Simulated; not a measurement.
# TeEr, LDA: a self-consistent calculation at fixed positions

Program: an electronic-structure code (development build), plane waves with its own PAW datasets. The cell is a known structure type with other elements put in, at an estimated volume. It was generated, and needn't be a real material.

## Input

Lengths are in Å, energies in eV and positions fractional. Keys for the starting density, mixing and convergence are left out.

```yaml
crystal:
  lattice:
    - [0.0, 3.04935, 3.04935]
    - [3.04935, 0.0, 3.04935]
    - [3.04935, 3.04935, 0.0]
  atoms:
    - { symbol: Te, position: [0.0, 0.0, 0.0] }
    - { symbol: Er, position: [0.5, 0.5, 0.5] }
kpoints:
  mp_grid: { grid: [5, 5, 5], shift: [0.0, 0.0, 0.0] }
magnetization:
  spin_polarized: false
scf:
  occupations: { method: fermi_dirac, width: 0.0915 }
  lower_state_search: "off"
hamiltonian:
  pseudopotentials: { kind: paw }
  xc: lda
basis:
  ecutwfc: 420
```

## Result

- Free energy: -18692.3458 eV per cell, -9346.1729 eV per atom (its zero depends on the PAW datasets)
- Energy extrapolated to zero smearing: -18692.0973 eV per cell
- Valence electrons: 38
- k-points at the start of the run: 10
- Spin: not polarised

Electrons near each atom are the smooth valence density's integral over a sphere (radii in Å: Te 1.40, Er 1.40). The spheres may overlap, only waves up to 11 Å⁻¹ are summed, and the values aren't ionic charges.

| Atom | Electrons |
|---|---|
| Te 1 | 14.33 |
| Er 2 | 20.06 |

Long-wave Fourier components of the smooth valence density, as its integral over the cell times exp(-iG·r), in electrons:

| h k l | d, Å | Re | Im |
|---|---|---|---|
| 1 1 1 | 3.521 | -5.26 | 0.00 |
| 0 0 1 | 3.521 | -5.26 | 0.00 |
| 0 1 0 | 3.521 | -5.26 | 0.00 |
| 1 0 0 | 3.521 | -5.26 | 0.00 |
| 0 1 1 | 3.049 | 24.3 | 0.00 |
| 1 0 1 | 3.049 | 24.3 | 0.00 |
| 1 1 0 | 3.049 | 24.3 | 0.00 |
| 1 1 2 | 2.156 | 17.8 | 0.00 |
| 1 2 1 | 2.156 | 17.8 | 0.00 |
| 1 -1 0 | 2.156 | 17.8 | 0.00 |
| 2 1 1 | 2.156 | 17.8 | 0.00 |
| 0 1 -1 | 2.156 | 17.8 | 0.00 |
| 1 0 -1 | 2.156 | 17.8 | 0.00 |
| 0 2 1 | 1.839 | -4.04 | 0.00 |

This state isn't known to be the ground state.
